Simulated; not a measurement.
# Ta, PBE: a self-consistent calculation at fixed positions

Program: an electronic-structure code (development build), plane waves with its own PAW datasets. The system is an isolated atom, molecule or cluster in a periodic box.

## Input

Lengths are in Å, energies in eV and positions fractional. Keys for the starting density, mixing and convergence are left out.

```yaml
crystal:
  lattice:
    - [5.754617, 0.0, 0.0]
    - [0.0, 7.124724, 0.0]
    - [0.0, 0.0, 9.627738]
  atoms:
    - { symbol: Ta, position: [0.25561, 0.937942, 0.522921] }
kpoints:
  mp_grid: { grid: [1, 1, 1], shift: [0.0, 0.0, 0.0] }
magnetization:
  spin_polarized: false
scf:
  occupations: { method: fermi_dirac }
  lower_state_search: "off"
hamiltonian:
  pseudopotentials: { kind: paw }
  xc: pbe
basis:
  ecutwfc: 420
```

## Result

- Free energy: -9923.5781 eV per cell, -9923.5781 eV per atom (its zero depends on the PAW datasets)
- Energy extrapolated to zero smearing: -9923.3104 eV per cell
- Valence electrons: 13
- k-points at the start of the run: 1
- Spin: not polarised

Electrons near each atom are the smooth valence density's integral over a sphere (radii in Å: Ta 1.40). The spheres may overlap, only waves up to 11 Å⁻¹ are summed, and the values aren't ionic charges.

| Atom | Electrons |
|---|---|
| Ta 1 | 10.66 |

Long-wave Fourier components of the smooth valence density, as its integral over the cell times exp(-iG·r), in electrons:

| h k l | d, Å | Re | Im |
|---|---|---|---|
| 0 0 1 | 9.628 | -11.8 | 1.71 |
| 0 1 0 | 7.125 | 10.3 | 4.23 |
| 1 0 0 | 5.755 | -0.36 | -10.3 |
| 0 1 1 | 5.727 | -10.0 | -2.51 |
| 0 1 -1 | 5.727 | -8.89 | -5.26 |
| 1 0 1 | 4.939 | 1.70 | 9.40 |
| 1 0 -1 | 4.939 | -1.04 | 9.50 |
| 0 0 2 | 4.814 | 9.16 | -2.71 |
| 1 1 0 | 4.477 | 3.13 | -8.45 |
| 1 -1 0 | 4.477 | -3.72 | -8.21 |
| 1 1 1 | 4.059 | -1.77 | 8.26 |
| 1 1 -1 | 4.059 | -4.04 | 7.42 |
| 1 -1 1 | 4.059 | 4.55 | 7.12 |
| 1 -1 -1 | 4.059 | 2.34 | 8.12 |

This state isn't known to be the ground state.
